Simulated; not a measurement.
# Tm2Si2O7, PBE +U: a self-consistent calculation at fixed positions

Program: an electronic-structure code (development build), plane waves with its own PAW datasets. The cell is a slab in vacuum. It was generated, and needn't be a real material.

## Input

Lengths are in Å, energies in eV and positions fractional. Keys for the starting density, mixing and convergence are left out.

```yaml
crystal:
  lattice:
    - [5.632161, 0.0, 0.0]
    - [-2.016313, 6.532494, 0.0]
    - [0.0, 0.0, 20.37804758]
  atoms:
    - { symbol: Tm, position: [0.660847, 0.085488, 0.51061613], spin: 2.0 }
    - { symbol: Tm, position: [0.26479, 0.311323, 0.58288448], spin: 2.0 }
    - { symbol: Si, position: [0.207982, 0.192006, 0.41711553] }
    - { symbol: Si, position: [0.759289, 0.599787, 0.48859667] }
    - { symbol: O, position: [0.347184, 0.017989, 0.57853998] }
    - { symbol: O, position: [0.589096, 0.381952, 0.51524572] }
    - { symbol: O, position: [0.9596, 0.677997, 0.54489124] }
    - { symbol: O, position: [0.380543, 0.038329, 0.42947669] }
    - { symbol: O, position: [0.915718, 0.576772, 0.42687595] }
    - { symbol: O, position: [0.596471, 0.752691, 0.48024044] }
    - { symbol: O, position: [0.079287, 0.223314, 0.48405304] }
kpoints:
  mp_grid: { grid: [4, 3, 1], shift: [0.0, 0.5, 0.0] }
magnetization:
  spin_polarized: true
scf:
  occupations: { method: fermi_dirac }
hamiltonian:
  pseudopotentials: { kind: paw }
  xc: pbe
  hubbard:
    sites: [{ species: Tm, l: f, u_eff: 7.18 }]
    projectors: all-electron-ortho-atomic
efield:
  axis: 3
  dipole_correction: true
basis:
  ecutwfc: 420
```

## Result

- Free energy: -31066.6066 eV per cell, -2824.2370 eV per atom (its zero depends on the PAW datasets)
- Energy extrapolated to zero smearing: -31066.5263 eV per cell
- Valence electrons: 96
- k-points at the start of the run: 7
- Spin: collinear
- Total spin moment of the cell: about 6.0 μB

Electrons near each atom are the smooth valence density's integral over a sphere (radii in Å: Tm 1.40, Si 1.40, O 0.95). The spheres may overlap, only waves up to 11 Å⁻¹ are summed, and the values aren't ionic charges. The spin moments are the program's own, from other spheres that don't overlap.

| Atom | Electrons | Spin moment, μB |
|---|---|---|
| Tm 1 | 20.82 | 1.96 |
| Tm 2 | 20.90 | 1.45 |
| Si 3 | 4.88 | 0.07 |
| Si 4 | 8.02 | -0.01 |
| O 5 | 5.55 | 0.15 |
| O 6 | 5.89 | 0.05 |
| O 7 | 5.62 | 0.45 |
| O 8 | 5.69 | 0.15 |
| O 9 | 5.62 | 0.48 |
| O 10 | 5.76 | 0.15 |
| O 11 | 5.84 | 0.06 |

Long-wave Fourier components of the smooth valence density, as its integral over the cell times exp(-iG·r), in electrons:

| h k l | d, Å | Re | Im |
|---|---|---|---|
| 0 0 1 | 20.378 | -89.2 | 8.99 |
| 0 0 2 | 10.189 | 71.0 | -15.6 |
| 0 0 3 | 6.793 | -46.8 | 18.1 |
| 0 1 0 | 6.532 | 9.33 | -28.0 |
| 0 1 1 | 6.221 | -0.62 | 23.9 |
| 0 1 -1 | 6.221 | -18.3 | 26.7 |
| 0 1 2 | 5.499 | -5.40 | -15.7 |
| 0 1 -2 | 5.499 | 25.1 | -20.3 |
| 1 0 0 | 5.382 | -13.2 | -3.78 |
| 1 0 1 | 5.203 | 21.7 | -2.34 |
| 1 0 -1 | 5.203 | 3.89 | 3.11 |
| 0 0 4 | 5.095 | 23.1 | -16.3 |
| 1 -1 0 | 4.928 | 2.70 | -4.21 |
| 1 -1 1 | 4.790 | -3.00 | 10.3 |

This state isn't known to be the ground state. An open f shell has many self-consistent states, and a run often ends in a higher one.
